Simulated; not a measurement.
# Pr3AlN, r2SCAN: a self-consistent calculation at fixed positions

Program: an electronic-structure code (development build), plane waves with its own PAW datasets. The cell is a known structure type with other elements put in, at an estimated volume. It was generated, and needn't be a real material.

## Input

Lengths are in Å, energies in eV and positions fractional. Keys for the starting density, mixing and convergence are left out.

```yaml
crystal:
  lattice:
    - [4.899497, 0.0, 0.0]
    - [0.0, 4.899497, 0.0]
    - [0.0, 0.0, 4.899497]
  atoms:
    - { symbol: Pr, position: [0.5, 0.5, 0.0] }
    - { symbol: Pr, position: [0.0, 0.5, 0.5] }
    - { symbol: Pr, position: [0.5, 0.0, 0.5] }
    - { symbol: Al, position: [0.0, 0.0, 0.0] }
    - { symbol: "N", position: [0.5, 0.5, 0.5] }
kpoints:
  mp_grid: { grid: [4, 4, 4], shift: [0.0, 0.0, 0.0] }
magnetization:
  spin_polarized: false
scf:
  occupations: { method: fermi_dirac }
  lower_state_search: standard
hamiltonian:
  pseudopotentials: { kind: paw }
  xc: r2scan
basis:
  ecutwfc: 500
```

## Result

- Free energy: -21772.2568 eV per cell, -4354.4514 eV per atom (its zero depends on the PAW datasets)
- Energy extrapolated to zero smearing: -21771.9758 eV per cell
- Valence electrons: 47
- k-points at the start of the run: 10
- Spin: not polarised

Electrons near each atom are the smooth valence density's integral over a sphere (radii in Å: Pr 1.40, Al 1.40, N 1.02). The spheres may overlap, only waves up to 11 Å⁻¹ are summed, and the values aren't ionic charges.

| Atom | Electrons |
|---|---|
| Pr 1 | 10.49 |
| Pr 2 | 10.49 |
| Pr 3 | 10.49 |
| Al 4 | 1.88 |
| N 5 | 4.90 |

Long-wave Fourier components of the smooth valence density, as its integral over the cell times exp(-iG·r), in electrons:

| h k l | d, Å | Re | Im |
|---|---|---|---|
| 0 0 1 | 4.899 | -11.8 | 0.00 |
| 0 1 0 | 4.899 | -11.8 | 0.00 |
| 1 0 0 | 4.899 | -11.8 | 0.00 |
| 0 1 1 | 3.465 | -1.97 | 0.00 |
| 0 1 -1 | 3.465 | -1.97 | 0.00 |
| 1 0 1 | 3.465 | -1.97 | 0.00 |
| 1 0 -1 | 3.465 | -1.97 | 0.00 |
| 1 1 0 | 3.465 | -1.97 | 0.00 |
| 1 -1 0 | 3.465 | -1.97 | 0.00 |
| 1 1 1 | 2.829 | 12.2 | 0.00 |
| 1 1 -1 | 2.829 | 12.2 | 0.00 |
| 1 -1 1 | 2.829 | 12.2 | 0.00 |
| 1 -1 -1 | 2.829 | 12.2 | 0.00 |
| 0 0 2 | 2.450 | 14.7 | 0.00 |

This state isn't known to be the ground state.
